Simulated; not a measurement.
# Sr6Ge4N4, r2SCAN: a self-consistent calculation at fixed positions

Program: an electronic-structure code (development build), plane waves with its own PAW datasets. The cell is strained, with displaced atoms. It was generated, and needn't be a real material.

## Input

Lengths are in Å, energies in eV and positions fractional. Keys for the starting density, mixing and convergence are left out.

```yaml
crystal:
  lattice:
    - [9.077206, -0.075232, 0.187005]
    - [-0.032343, 3.922018, -0.006873]
    - [-3.513437, 0.014863, 9.231972]
  atoms:
    - { symbol: Sr, position: [0.311545, 0.200122, 0.9474] }
    - { symbol: Sr, position: [0.647541, 0.803646, 0.028655] }
    - { symbol: Sr, position: [0.498212, 0.262702, 0.669376] }
    - { symbol: Sr, position: [0.45665, 0.746697, 0.320096] }
    - { symbol: Sr, position: [0.122575, 0.281482, 0.375468] }
    - { symbol: Sr, position: [0.88125, 0.708636, 0.644151] }
    - { symbol: Ge, position: [0.775334, 0.209403, 0.348616] }
    - { symbol: Ge, position: [0.234548, 0.756872, 0.649593] }
    - { symbol: Ge, position: [0.937565, 0.334482, 0.952726] }
    - { symbol: Ge, position: [0.081753, 0.732427, 0.065069] }
    - { symbol: "N", position: [0.693926, 0.243933, 0.52506] }
    - { symbol: "N", position: [0.322974, 0.69264, 0.496747] }
    - { symbol: "N", position: [0.558143, 0.242622, 0.175131] }
    - { symbol: "N", position: [0.409158, 0.773906, 0.817923] }
kpoints:
  mp_grid: { grid: [2, 5, 2], shift: [0.0, 0.5, 0.5] }
magnetization:
  spin_polarized: false
scf:
  occupations: { method: fermi_dirac }
  lower_state_search: "off"
hamiltonian:
  pseudopotentials: { kind: paw }
  xc: r2scan
basis:
  ecutwfc: 500
```

## Result

- Free energy: -40090.1101 eV per cell, -2863.5793 eV per atom (its zero depends on the PAW datasets)
- Energy extrapolated to zero smearing: -40090.0587 eV per cell
- Valence electrons: 136
- k-points at the start of the run: 10
- Spin: not polarised

Electrons near each atom are the smooth valence density's integral over a sphere (radii in Å: Sr 1.40, Ge 1.40, N 1.02). The spheres may overlap, only waves up to 11 Å⁻¹ are summed, and the values aren't ionic charges.

| Atom | Electrons |
|---|---|
| Sr 1 | 8.10 |
| Sr 2 | 8.10 |
| Sr 3 | 8.11 |
| Sr 4 | 8.06 |
| Sr 5 | 8.10 |
| Sr 6 | 8.07 |
| Ge 7 | 12.87 |
| Ge 8 | 13.46 |
| Ge 9 | 13.16 |
| Ge 10 | 13.20 |
| N 11 | 4.67 |
| N 12 | 4.83 |
| N 13 | 4.68 |
| N 14 | 4.88 |

Long-wave Fourier components of the smooth valence density, as the integral over the cell of the density times exp(-iG·r), in electrons:

| h k l | d, Å | Re | Im |
|---|---|---|---|
| 0 0 1 | 9.302 | 1.16 | 1.03 |
| 1 0 0 | 8.549 | 1.55 | -5.96 |
| 1 0 -1 | 7.720 | -1.65 | 0.54 |
| 1 0 1 | 5.448 | 24.2 | -1.57 |
| 1 0 -2 | 4.823 | 25.2 | -0.47 |
| 0 0 2 | 4.651 | 16.0 | -2.20 |
| 2 0 -1 | 4.501 | 39.3 | -2.95 |
| 2 0 0 | 4.275 | -2.41 | 3.15 |
| 0 1 0 | 3.922 | -3.58 | 1.42 |
| 2 0 -2 | 3.860 | 14.9 | -3.07 |
| 0 1 -1 | 3.617 | 10.7 | 4.60 |
| 0 1 1 | 3.610 | -12.7 | -1.24 |
| 1 0 2 | 3.608 | 7.01 | 0.97 |
| 1 -1 0 | 3.587 | -33.7 | 2.26 |

This state isn't known to be the ground state.
